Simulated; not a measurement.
# Ag2Hf2Se4, PBE: a self-consistent calculation at fixed positions

Program: an electronic-structure code (development build), plane waves with its own PAW datasets. The cell is a known structure type with other elements put in, at an estimated volume. It was generated, and needn't be a real material.

## Input

Lengths are in Å, energies in eV and positions fractional. Keys for the starting density, mixing and convergence are left out.

```yaml
crystal:
  lattice:
    - [0.0, 6.065145, 0.0]
    - [6.065145, 0.0, 0.0]
    - [3.032572, 3.032572, -5.507833]
  atoms:
    - { symbol: Ag, position: [0.0, 0.0, 0.0] }
    - { symbol: Ag, position: [0.75, 0.25, 0.5] }
    - { symbol: Hf, position: [0.5, 0.5, 0.0] }
    - { symbol: Hf, position: [0.25, 0.75, 0.5] }
    - { symbol: Se, position: [0.375, 0.4133, 0.75] }
    - { symbol: Se, position: [0.5867, 0.125, 0.25] }
    - { symbol: Se, position: [0.875, 0.8367, 0.75] }
    - { symbol: Se, position: [0.1633, 0.625, 0.25] }
kpoints:
  mp_grid: { grid: [4, 4, 3], shift: [0.5, 0.5, 0.5] }
magnetization:
  spin_polarized: false
scf:
  occupations: { method: fermi_dirac }
  lower_state_search: "off"
hamiltonian:
  pseudopotentials: { kind: paw }
  xc: pbe
basis:
  ecutwfc: 420
```

## Result

- Free energy: -68503.0098 eV per cell, -8562.8762 eV per atom (its zero depends on the PAW datasets)
- Energy extrapolated to zero smearing: -68502.9101 eV per cell
- Valence electrons: 154
- k-points at the start of the run: 16
- Spin: not polarised

Electrons near each atom are the smooth valence density's integral over a sphere (radii in Å: Ag 1.40, Hf 1.40, Se 1.40). The spheres may overlap, only waves up to 11 Å⁻¹ are summed, and the values aren't ionic charges.

| Atom | Electrons |
|---|---|
| Ag 1 | 17.99 |
| Ag 2 | 17.99 |
| Hf 3 | 24.36 |
| Hf 4 | 24.36 |
| Se 5 | 15.37 |
| Se 6 | 15.37 |
| Se 7 | 15.37 |
| Se 8 | 15.37 |

Long-wave Fourier components of the smooth valence density, as its integral over the cell times exp(-iG·r), in electrons:

| h k l | d, Å | Re | Im |
|---|---|---|---|
| 0 1 0 | 5.313 | -10.6 | 10.6 |
| 1 0 0 | 5.313 | -10.6 | -10.6 |
| 0 1 1 | 5.313 | -10.6 | -10.6 |
| 1 0 1 | 5.313 | -10.6 | 10.6 |
| 1 1 0 | 3.384 | 64.7 | 45.5 |
| 1 1 2 | 3.384 | 64.7 | -45.6 |
| 1 -1 1 | 3.384 | 64.7 | 45.5 |
| 1 -1 -1 | 3.384 | 64.7 | -45.5 |
| 0 1 2 | 3.141 | -1.04 | 1.04 |
| 0 1 -1 | 3.141 | -1.04 | -1.04 |
| 1 0 2 | 3.141 | -1.04 | -1.04 |
| 1 0 -1 | 3.141 | -1.04 | 1.04 |
| 0 2 1 | 3.033 | 19.2 | 0.00 |
| 2 0 1 | 3.033 | 19.2 | 0.00 |

This state isn't known to be the ground state.
